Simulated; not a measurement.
# Ga7P8, PBE: a self-consistent calculation at fixed positions

Program: an electronic-structure code (development build), plane waves with its own PAW datasets. The cell is a crystal's, with a point defect. It was generated, and needn't be a real material.

## Input

Lengths are in Å, energies in eV and positions fractional. Keys for the starting density, mixing and convergence are left out.

```yaml
crystal:
  lattice:
    - [0.0, 5.42315197, 5.42315197]
    - [5.42315197, 0.0, 5.42315197]
    - [5.42315197, 5.42315197, 0.0]
  atoms:
    - { symbol: Ga, position: [0.0, 0.0, 0.5] }
    - { symbol: Ga, position: [0.0, 0.5, 0.0] }
    - { symbol: Ga, position: [0.0, 0.5, 0.5] }
    - { symbol: Ga, position: [0.5, 0.0, 0.0] }
    - { symbol: Ga, position: [0.5, 0.0, 0.5] }
    - { symbol: Ga, position: [0.5, 0.5, 0.0] }
    - { symbol: Ga, position: [0.5, 0.5, 0.5] }
    - { symbol: P, position: [0.124291173, 0.124291173, 0.124291173] }
    - { symbol: P, position: [0.124291173, 0.124291173, 0.627126482] }
    - { symbol: P, position: [0.124291173, 0.627126482, 0.124291173] }
    - { symbol: P, position: [0.125, 0.625, 0.625] }
    - { symbol: P, position: [0.627126482, 0.124291173, 0.124291173] }
    - { symbol: P, position: [0.625, 0.125, 0.625] }
    - { symbol: P, position: [0.625, 0.625, 0.125] }
    - { symbol: P, position: [0.625, 0.625, 0.625] }
kpoints:
  mp_grid: { grid: [3, 3, 3], shift: [0.0, 0.0, 0.0] }
magnetization:
  spin_polarized: true
  initial_magnetization: 3.0
scf:
  occupations: { method: gaussian, width: 0.0346 }
hamiltonian:
  pseudopotentials: { kind: paw }
  xc: pbe
basis:
  ecutwfc: 420
```

## Result

- Free energy: -32529.3988 eV per cell, -2168.6266 eV per atom (its zero depends on the PAW datasets)
- Energy extrapolated to zero smearing: -32529.3967 eV per cell
- Valence electrons: 131
- k-points at the start of the run: 4
- Spin: collinear
- Total spin moment of the cell: about 0.2 μB

Electrons near each atom are the smooth valence density's integral over a sphere (radii in Å: Ga 1.40, P 1.39). The spheres may overlap, only waves up to 11 Å⁻¹ are summed, and the values aren't ionic charges. The spin moments are the program's own, from other spheres that don't overlap.

| Atom | Electrons | Spin moment, μB |
|---|---|---|
| Ga 1 | 12.33 | 0.00 |
| Ga 2 | 12.33 | 0.00 |
| Ga 3 | 12.33 | 0.00 |
| Ga 4 | 12.33 | 0.00 |
| Ga 5 | 12.33 | 0.00 |
| Ga 6 | 12.33 | 0.00 |
| Ga 7 | 12.30 | 0.00 |
| P 8 | 4.42 | 0.03 |
| P 9 | 4.42 | 0.03 |
| P 10 | 4.42 | 0.03 |
| P 11 | 4.69 | 0.00 |
| P 12 | 4.42 | 0.03 |
| P 13 | 4.69 | 0.00 |
| P 14 | 4.69 | 0.00 |
| P 15 | 4.69 | 0.00 |

Long-wave Fourier components of the smooth valence density, as its integral over the cell times exp(-iG·r), in electrons:

| h k l | d, Å | Re | Im |
|---|---|---|---|
| 0 0 1 | 6.262 | -11.6 | 0.06 |
| 0 1 0 | 6.262 | -11.6 | 0.06 |
| 1 0 0 | 6.262 | -11.6 | 0.06 |
| 1 1 1 | 6.262 | -11.6 | -0.06 |
| 0 1 1 | 5.423 | -11.2 | 0.00 |
| 1 0 1 | 5.423 | -11.2 | 0.00 |
| 1 1 0 | 5.423 | -11.2 | 0.00 |
| 0 1 -1 | 3.835 | -10.1 | 0.00 |
| 1 0 -1 | 3.835 | -10.1 | 0.00 |
| 1 1 2 | 3.835 | -10.1 | 0.00 |
| 1 2 1 | 3.835 | -10.1 | 0.00 |
| 1 -1 0 | 3.835 | -10.1 | 0.00 |
| 2 1 1 | 3.835 | -10.1 | 0.00 |
| 0 1 2 | 3.270 | -9.38 | 0.11 |

This state isn't known to be the ground state.
